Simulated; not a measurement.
# Cl4MgTl2, a composed functional: a self-consistent calculation at fixed positions

Program: an electronic-structure code (development build), plane waves with its own PAW datasets. The cell is a stack of two films. It was generated, and needn't be a real material.

## Input

Lengths are in Å, energies in eV and positions fractional. Keys for the starting density, mixing and convergence are left out.

```yaml
crystal:
  lattice:
    - [4.975446, 0.001936, -0.019855]
    - [-0.512146, -3.670939, 0.034458]
    - [-0.039288, -0.088422, 10.033505]
  atoms:
    - { symbol: Cl, position: [0.520806, 0.215875, 0.048845] }
    - { symbol: Cl, position: [0.855477, 0.859662, 0.203904] }
    - { symbol: Mg, position: [0.659484, 0.265682, 0.315767] }
    - { symbol: Tl, position: [0.097665, 0.50382, 0.433914] }
    - { symbol: Tl, position: [0.09232, 0.501343, 0.750592] }
    - { symbol: Cl, position: [0.618735, 0.000596, 0.604226] }
    - { symbol: Cl, position: [0.599663, 0.960383, 0.89982] }
kpoints:
  mp_grid: { grid: [4, 5, 2], shift: [0.5, 0.5, 0.0] }
magnetization:
  spin_polarized: false
scf:
  occupations: { method: fermi_dirac }
  lower_state_search: "off"
hamiltonian:
  pseudopotentials: { kind: paw }
  xc: { exchange: { b88: 0.39, slater: 0.61 }, correlation: pbe }
basis:
  ecutwfc: 420
```

## Result

- Free energy: -28539.6051 eV per cell, -4077.0864 eV per atom (its zero depends on the PAW datasets)
- Energy extrapolated to zero smearing: -28539.5654 eV per cell
- Valence electrons: 64
- k-points at the start of the run: 20
- Spin: not polarised

Electrons near each atom are the smooth valence density's integral over a sphere (radii in Å: Cl 1.28, Mg 1.40, Tl 1.40). The spheres may overlap, only waves up to 11 Å⁻¹ are summed, and the values aren't ionic charges.

| Atom | Electrons |
|---|---|
| Cl 1 | 6.51 |
| Cl 2 | 6.26 |
| Mg 3 | 9.15 |
| Tl 4 | 11.25 |
| Tl 5 | 11.12 |
| Cl 6 | 6.09 |
| Cl 7 | 6.47 |

Long-wave Fourier components of the smooth valence density, as its integral over the cell times exp(-iG·r), in electrons:

| h k l | d, Å | Re | Im |
|---|---|---|---|
| 0 0 1 | 10.032 | -6.72 | -1.92 |
| 0 0 2 | 5.016 | -6.05 | 7.35 |
| 1 0 0 | 4.927 | 1.59 | 7.72 |
| 1 0 -1 | 4.432 | -18.8 | 0.96 |
| 1 0 1 | 4.413 | 0.06 | 6.03 |
| 0 1 0 | 3.670 | -5.00 | -7.13 |
| 1 0 -2 | 3.525 | -8.30 | -6.54 |
| 1 0 2 | 3.506 | -5.49 | -1.17 |
| 0 1 1 | 3.467 | 3.47 | -1.20 |
| 0 1 -1 | 3.427 | 14.3 | 2.76 |
| 0 0 3 | 3.344 | 4.10 | -5.59 |
| 1 -1 0 | 3.161 | -20.3 | 5.45 |
| 1 -1 -1 | 3.031 | 17.8 | -0.16 |
| 1 -1 1 | 2.998 | -2.38 | -8.78 |

This state isn't known to be the ground state.
